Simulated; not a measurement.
# FeNP5, r2SCAN: a self-consistent calculation at fixed positions

Program: an electronic-structure code (development build), plane waves with its own PAW datasets. The cell is a known structure type with other elements put in, at an estimated volume. It was generated, and needn't be a real material.

## Input

Lengths are in Å, energies in eV and positions fractional. Keys for the starting density, mixing and convergence are left out.

```yaml
crystal:
  lattice:
    - [0.0, 0.0, 3.914385]
    - [4.087195, -3.412735, 1.957192]
    - [4.087195, 3.412735, -1.957192]
  atoms:
    - { symbol: Fe, position: [0.0, 0.0, 0.0] }
    - { symbol: "N", position: [0.0, 0.5, 0.5] }
    - { symbol: P, position: [0.0, 0.742, 0.742] }
    - { symbol: P, position: [0.0, 0.258, 0.258] }
    - { symbol: P, position: [0.5, 0.5, 0.5] }
    - { symbol: P, position: [0.709, 0.791, 0.209] }
    - { symbol: P, position: [0.291, 0.209, 0.791] }
kpoints:
  mp_grid: { grid: [5, 4, 4], shift: [0.5, 0.5, 0.5] }
magnetization:
  spin_polarized: false
scf:
  occupations: { method: fermi_dirac }
  lower_state_search: "off"
hamiltonian:
  pseudopotentials: { kind: paw }
  xc: r2scan
basis:
  ecutwfc: 500
```

## Result

- Free energy: -8657.7606 eV per cell, -1236.8229 eV per atom (its zero depends on the PAW datasets)
- Energy extrapolated to zero smearing: -8657.6515 eV per cell
- Valence electrons: 46
- k-points at the start of the run: 26
- Spin: not polarised

Electrons near each atom are the smooth valence density's integral over a sphere (radii in Å: Fe 1.40, N 1.02, P 1.39). The spheres may overlap, only waves up to 11 Å⁻¹ are summed, and the values aren't ionic charges.

| Atom | Electrons |
|---|---|
| Fe 1 | 16.36 |
| N 2 | 5.15 |
| P 3 | 4.56 |
| P 4 | 4.56 |
| P 5 | 4.68 |
| P 6 | 4.49 |
| P 7 | 4.49 |

Long-wave Fourier components of the smooth valence density, as its integral over the cell times exp(-iG·r), in electrons:

| h k l | d, Å | Re | Im |
|---|---|---|---|
| 0 0 1 | 5.239 | 7.84 | 0.00 |
| 0 1 0 | 5.239 | 7.84 | 0.00 |
| 0 1 1 | 4.087 | 19.9 | 0.00 |
| 1 0 -1 | 3.530 | 6.41 | 0.00 |
| 1 1 0 | 3.530 | 6.41 | 0.00 |
| 0 1 -1 | 3.413 | 18.5 | 0.00 |
| 1 0 0 | 3.396 | 16.8 | 0.00 |
| 1 1 -1 | 3.396 | 16.8 | 0.00 |
| 0 0 2 | 2.620 | 10.3 | 0.00 |
| 0 2 0 | 2.620 | 10.3 | 0.00 |
| 1 0 -2 | 2.612 | 9.38 | 0.00 |
| 1 1 1 | 2.612 | 9.38 | 0.00 |
| 1 -1 -1 | 2.612 | 9.38 | 0.00 |
| 1 2 0 | 2.612 | 9.38 | 0.00 |

This state isn't known to be the ground state.
